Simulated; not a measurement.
# Pd2H8Rb4, r2SCAN: a self-consistent calculation at fixed positions

Program: an electronic-structure code (development build), plane waves with its own PAW datasets. The cell is disordered. It was generated, and needn't be a real material.

## Input

Lengths are in Å, energies in eV and positions fractional. Keys for the starting density, mixing and convergence are left out.

```yaml
crystal:
  lattice:
    - [6.582927, 0.184048, 0.013908]
    - [0.841699, 5.726945, 1.823108]
    - [-1.207339, -4.763609, 6.935064]
  atoms:
    - { symbol: Pd, position: [0.383128, 0.338651, 0.32658] }
    - { symbol: Pd, position: [0.6011, 0.380585, 0.012899] }
    - { symbol: H, position: [0.901185, 0.2755, 0.146159] }
    - { symbol: H, position: [0.015192, 0.21934, 0.006522] }
    - { symbol: H, position: [0.003686, 0.659255, 0.76993] }
    - { symbol: H, position: [0.17764, 0.361363, 0.102526] }
    - { symbol: H, position: [0.178575, 0.360475, 0.509052] }
    - { symbol: H, position: [0.158758, 0.451647, 0.957353] }
    - { symbol: H, position: [0.863691, 0.815565, 0.938884] }
    - { symbol: H, position: [0.296366, 0.123364, 0.056344] }
    - { symbol: Rb, position: [0.402157, 0.686619, 0.734399] }
    - { symbol: Rb, position: [0.189379, 0.833949, 0.211303] }
    - { symbol: Rb, position: [0.795161, 0.621908, 0.412144] }
    - { symbol: Rb, position: [0.958563, 0.19941, 0.686161] }
kpoints:
  mp_grid: { grid: [3, 3, 3], shift: [0.5, 0.5, 0.5] }
magnetization:
  spin_polarized: false
scf:
  occupations: { method: methfessel_paxton, width: 0.1965 }
  lower_state_search: "off"
hamiltonian:
  pseudopotentials: { kind: paw }
  xc: r2scan
basis:
  ecutwfc: 500
```

## Result

- Free energy: -27201.7132 eV per cell, -1942.9795 eV per atom (its zero depends on the PAW datasets)
- Energy extrapolated to zero smearing: -27201.7122 eV per cell
- Valence electrons: 80
- k-points at the start of the run: 14
- Spin: not polarised

Electrons near each atom are the smooth valence density's integral over a sphere (radii in Å: Pd 1.40, H 0.66, Rb 1.40). The spheres may overlap, only waves up to 11 Å⁻¹ are summed, and the values aren't ionic charges.

| Atom | Electrons |
|---|---|
| Pd 1 | 17.05 |
| Pd 2 | 16.97 |
| H 3 | 0.52 |
| H 4 | 0.49 |
| H 5 | 0.54 |
| H 6 | 0.47 |
| H 7 | 0.57 |
| H 8 | 0.57 |
| H 9 | 0.48 |
| H 10 | 0.54 |
| Rb 11 | 7.46 |
| Rb 12 | 7.47 |
| Rb 13 | 7.47 |
| Rb 14 | 7.46 |

Long-wave Fourier components of the smooth valence density, as its integral over the cell times exp(-iG·r), in electrons:

| h k l | d, Å | Re | Im |
|---|---|---|---|
| 0 0 1 | 8.047 | 4.94 | -13.2 |
| 1 0 0 | 6.453 | -15.1 | -5.72 |
| 0 1 0 | 5.737 | -23.9 | -16.2 |
| 0 1 -1 | 5.465 | 4.60 | -12.6 |
| 1 0 -1 | 5.336 | 1.27 | -2.60 |
| 1 0 1 | 4.779 | -16.6 | 15.5 |
| 1 1 -1 | 4.644 | 2.35 | -6.52 |
| 1 1 0 | 4.583 | 17.7 | 4.77 |
| 0 1 1 | 4.146 | -9.83 | 0.30 |
| 1 -1 0 | 4.043 | 15.2 | -14.0 |
| 0 0 2 | 4.024 | -3.09 | 5.54 |
| 0 1 -2 | 3.850 | -11.0 | 1.40 |
| 1 -1 1 | 3.818 | -26.0 | -21.6 |
| 1 1 -2 | 3.627 | 13.6 | 11.9 |

This state isn't known to be the ground state.
